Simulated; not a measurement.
# ErC2, r2SCAN: a self-consistent calculation at fixed positions

Program: an electronic-structure code (development build), plane waves with its own PAW datasets. The cell is a known structure type with other elements put in, then strained and with its atoms displaced. It was generated, and needn't be a real material.

## Input

Lengths are in Å, energies in eV and positions fractional. Keys for the starting density, mixing and convergence are left out.

```yaml
crystal:
  lattice:
    - [0.017869, 2.799972, 2.806002]
    - [2.826103, -0.000775, 2.824647]
    - [2.830071, 2.822585, -0.004743]
  atoms:
    - { symbol: Er, position: [0.046642, 0.999338, 0.966465] }
    - { symbol: C, position: [0.267247, 0.258634, 0.260427] }
    - { symbol: C, position: [0.8055, 0.669958, 0.716663] }
kpoints:
  mp_grid: { grid: [6, 6, 6], shift: [0.5, 0.5, 0.0] }
magnetization:
  spin_polarized: true
scf:
  occupations: { method: fermi_dirac }
hamiltonian:
  pseudopotentials: { kind: paw }
  xc: r2scan
basis:
  ecutwfc: 500
```

## Result

- Free energy: -12598.1211 eV per cell, -4199.3737 eV per atom (its zero depends on the PAW datasets)
- Energy extrapolated to zero smearing: -12598.0898 eV per cell
- Valence electrons: 30
- k-points at the start of the run: 108
- Spin: collinear
- Total spin moment of the cell: about 3.1 μB

Electrons near each atom are the smooth valence density's integral over a sphere (radii in Å: Er 1.40, C 1.06). The spheres may overlap, only waves up to 11 Å⁻¹ are summed, and the values aren't ionic charges. The spin moments are the program's own, from other spheres that don't overlap.

| Atom | Electrons | Spin moment, μB |
|---|---|---|
| Er 1 | 20.10 | 2.96 |
| C 2 | 3.39 | 0.04 |
| C 3 | 3.41 | 0.02 |

Long-wave Fourier components of the smooth valence density, as its integral over the cell times exp(-iG·r), in electrons:

| h k l | d, Å | Re | Im |
|---|---|---|---|
| 0 0 1 | 3.264 | 14.1 | 3.14 |
| 0 1 0 | 3.258 | 13.7 | -0.27 |
| 1 1 1 | 3.256 | 16.5 | -1.10 |
| 1 0 0 | 3.229 | 15.0 | -4.48 |
| 0 1 1 | 2.819 | 9.66 | 1.77 |
| 1 1 0 | 2.818 | 9.02 | -3.94 |
| 1 0 1 | 2.812 | 9.56 | -0.46 |
| 0 1 -1 | 1.998 | 11.9 | -1.68 |
| 1 1 2 | 1.998 | 12.0 | 1.63 |
| 1 2 1 | 1.998 | 11.8 | -0.18 |
| 1 0 -1 | 1.988 | 10.8 | -5.45 |
| 1 -1 0 | 1.983 | 11.3 | -3.80 |
| 2 1 1 | 1.982 | 11.4 | -3.96 |
| 1 2 2 | 1.704 | 7.26 | 0.82 |

This state isn't known to be the ground state. An open f shell has many self-consistent states, and a run often ends in a higher one.
